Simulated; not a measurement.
# Se2Na2Cu2, r2SCAN: a self-consistent calculation at fixed positions

Program: an electronic-structure code (development build), plane waves with its own PAW datasets. The cell is strained, with displaced atoms. It was generated, and needn't be a real material.

## Input

Lengths are in Å, energies in eV and positions fractional. Keys for the starting density, mixing and convergence are left out.

```yaml
crystal:
  lattice:
    - [4.080002, 0.001667, -0.009362]
    - [0.001667, 4.074813, 0.003717]
    - [-0.015573, 0.006183, 6.79633]
  atoms:
    - { symbol: Se, position: [0.192869, 0.185178, 0.684175] }
    - { symbol: Se, position: [0.70223, 0.73765, 0.28479] }
    - { symbol: Na, position: [0.299563, 0.209352, 0.221655] }
    - { symbol: Na, position: [0.738442, 0.784524, 0.84947] }
    - { symbol: Cu, position: [0.691294, 0.293378, 0.491244] }
    - { symbol: Cu, position: [0.27638, 0.756688, 0.461644] }
kpoints:
  mp_grid: { grid: [5, 5, 3], shift: [0.0, 0.0, 0.0] }
magnetization:
  spin_polarized: false
scf:
  occupations: { method: fermi_dirac }
  lower_state_search: "off"
hamiltonian:
  pseudopotentials: { kind: paw }
  xc: r2scan
basis:
  ecutwfc: 500
```

## Result

- Free energy: -27198.8621 eV per cell, -4533.1437 eV per atom (its zero depends on the PAW datasets)
- Energy extrapolated to zero smearing: -27198.8617 eV per cell
- Valence electrons: 88
- k-points at the start of the run: 38
- Spin: not polarised

Electrons near each atom are the smooth valence density's integral over a sphere (radii in Å: Se 1.40, Na 1.40, Cu 1.40). The spheres may overlap, only waves up to 11 Å⁻¹ are summed, and the values aren't ionic charges.

| Atom | Electrons |
|---|---|
| Se 1 | 15.23 |
| Se 2 | 15.51 |
| Na 3 | 8.56 |
| Na 4 | 8.27 |
| Cu 5 | 18.79 |
| Cu 6 | 19.00 |

Long-wave Fourier components of the smooth valence density, as the integral over the cell of the density times exp(-iG·r), in electrons:

| h k l | d, Å | Re | Im |
|---|---|---|---|
| 0 0 1 | 6.796 | -38.2 | -7.57 |
| 1 0 0 | 4.080 | -10.7 | -0.31 |
| 0 1 0 | 4.075 | 3.86 | 1.67 |
| 1 0 -1 | 3.505 | 0.18 | -4.62 |
| 0 1 1 | 3.498 | 15.4 | 9.37 |
| 0 1 -1 | 3.492 | -9.31 | -0.27 |
| 1 0 1 | 3.491 | 12.8 | 15.4 |
| 0 0 2 | 3.398 | 1.32 | 9.34 |
| 1 1 0 | 2.884 | -2.22 | -11.6 |
| 1 -1 0 | 2.882 | 7.08 | -6.62 |
| 1 -1 -1 | 2.658 | 24.9 | 3.58 |
| 1 1 -1 | 2.657 | -28.4 | 5.98 |
| 1 1 1 | 2.653 | -24.9 | 5.27 |
| 1 -1 1 | 2.649 | 20.4 | 9.93 |

This state isn't known to be the ground state.
